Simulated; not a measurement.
# KZn4C3, a composed functional: a self-consistent calculation at fixed positions

Program: an electronic-structure code (development build), plane waves with its own PAW datasets. The cell is a known structure type with other elements put in, at an estimated volume, with no exact symmetry. It was generated, and needn't be a real material.

## Input

Lengths are in Å, energies in eV and positions fractional. Keys for the starting density, mixing and convergence are left out.

```yaml
crystal:
  lattice:
    - [3.75934088, 0.00284989, -0.02037517]
    - [-1.8772024, 3.27708319, 0.00230628]
    - [-0.05903627, -2.21130248, 10.72124091]
  atoms:
    - { symbol: K, position: [0.435695, 0.969092, 0.496772] }
    - { symbol: Zn, position: [0.288219, 0.600583, 0.919091] }
    - { symbol: Zn, position: [0.669897, 0.370357, 0.084541] }
    - { symbol: Zn, position: [0.06789, 0.10601, 0.250173] }
    - { symbol: Zn, position: [0.906255, 0.774987, 0.734027] }
    - { symbol: C, position: [0.261591, 0.504405, 0.71716] }
    - { symbol: C, position: [0.723031, 0.525884, 0.297291] }
    - { symbol: C, position: [0.029035, 0.033119, 0.987504] }
kpoints:
  mp_grid: { grid: [6, 6, 2], shift: [0.5, 0.0, 0.0] }
magnetization:
  spin_polarized: false
scf:
  occupations: { method: fermi_dirac }
  lower_state_search: "off"
hamiltonian:
  pseudopotentials: { kind: paw }
  xc: { exchange: r2scan, correlation: pbesol }
basis:
  ecutwfc: 500
```

## Result

- Free energy: -15617.8248 eV per cell, -1952.2281 eV per atom (its zero depends on the PAW datasets)
- Energy extrapolated to zero smearing: -15617.7571 eV per cell
- Valence electrons: 69
- k-points at the start of the run: 36
- Spin: not polarised

Electrons near each atom are the smooth valence density's integral over a sphere (radii in Å: K 1.40, Zn 1.40, C 1.06). The spheres may overlap, only waves up to 11 Å⁻¹ are summed, and the values aren't ionic charges.

| Atom | Electrons |
|---|---|
| K 1 | 7.87 |
| Zn 2 | 11.36 |
| Zn 3 | 11.22 |
| Zn 4 | 11.31 |
| Zn 5 | 11.39 |
| C 6 | 3.48 |
| C 7 | 3.44 |
| C 8 | 3.44 |

Long-wave Fourier components of the smooth valence density, as its integral over the cell times exp(-iG·r), in electrons:

| h k l | d, Å | Re | Im |
|---|---|---|---|
| 0 0 1 | 10.715 | 12.4 | -0.07 |
| 0 0 2 | 5.358 | -5.76 | -0.92 |
| 0 0 3 | 3.572 | 3.92 | 0.18 |
| 0 1 -1 | 3.263 | 6.29 | 2.40 |
| 1 -1 0 | 3.245 | 6.60 | -5.55 |
| 1 0 0 | 3.243 | 5.78 | -2.22 |
| 0 1 0 | 3.209 | -2.14 | 3.03 |
| 1 0 -1 | 3.205 | -3.04 | -0.77 |
| 1 -1 1 | 3.190 | -2.83 | -1.35 |
| 0 1 -2 | 3.041 | 5.21 | -2.46 |
| 1 -1 -1 | 3.028 | 5.70 | 4.97 |
| 1 0 1 | 3.011 | 5.28 | 0.98 |
| 1 0 -2 | 2.924 | -31.2 | -4.37 |
| 0 1 1 | 2.915 | -30.7 | -8.91 |

This state isn't known to be the ground state.
